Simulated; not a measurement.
# LaHg2, PBE: a self-consistent calculation at fixed positions

Program: an electronic-structure code (development build), plane waves with its own PAW datasets. The cell is a known structure type with other elements put in, at an estimated volume. It was generated, and needn't be a real material.

## Input

Lengths are in Å, energies in eV and positions fractional. Keys for the starting density, mixing and convergence are left out.

```yaml
crystal:
  lattice:
    - [2.45903, 4.259165, 0.0]
    - [-2.45903, 4.259165, 0.0]
    - [0.0, 0.0, 4.322687]
  atoms:
    - { symbol: La, position: [0.0, 0.0, 0.0] }
    - { symbol: Hg, position: [0.3333, 0.3334, 0.5] }
    - { symbol: Hg, position: [0.6666, 0.6667, 0.5] }
kpoints:
  mp_grid: { grid: [4, 4, 4], shift: [0.0, 0.0, 0.0] }
magnetization:
  spin_polarized: false
scf:
  occupations: { method: fermi_dirac }
  lower_state_search: "off"
hamiltonian:
  pseudopotentials: { kind: paw }
  xc: pbe
basis:
  ecutwfc: 420
```

## Result

- Free energy: -33878.2587 eV per cell, -11292.7529 eV per atom (its zero depends on the PAW datasets)
- Energy extrapolated to zero smearing: -33878.2035 eV per cell
- Valence electrons: 51
- k-points at the start of the run: 21
- Spin: not polarised

Electrons near each atom are the smooth valence density's integral over a sphere (radii in Å: La 1.40, Hg 1.40). The spheres may overlap, only waves up to 11 Å⁻¹ are summed, and the values aren't ionic charges.

| Atom | Electrons |
|---|---|
| La 1 | 8.08 |
| Hg 2 | 18.63 |
| Hg 3 | 18.63 |

Long-wave Fourier components of the smooth valence density, as its integral over the cell times exp(-iG·r), in electrons:

| h k l | d, Å | Re | Im |
|---|---|---|---|
| 0 0 1 | 4.323 | -25.1 | 0.00 |
| 1 1 0 | 4.259 | -9.39 | 0.00 |
| 0 1 0 | 4.259 | -9.40 | 0.00 |
| 1 0 0 | 4.259 | -9.40 | 0.00 |
| 1 1 1 | 3.034 | 16.6 | 0.00 |
| 1 1 -1 | 3.034 | 16.6 | 0.00 |
| 0 1 1 | 3.034 | 16.6 | 0.00 |
| 0 1 -1 | 3.034 | 16.6 | 0.00 |
| 1 0 1 | 3.034 | 16.6 | 0.00 |
| 1 0 -1 | 3.034 | 16.6 | 0.00 |
| 1 2 0 | 2.459 | 23.1 | -0.01 |
| 2 1 0 | 2.459 | 23.1 | 0.01 |
| 1 -1 0 | 2.459 | 23.1 | 0.01 |
| 0 0 2 | 2.161 | 19.3 | 0.00 |

This state isn't known to be the ground state.
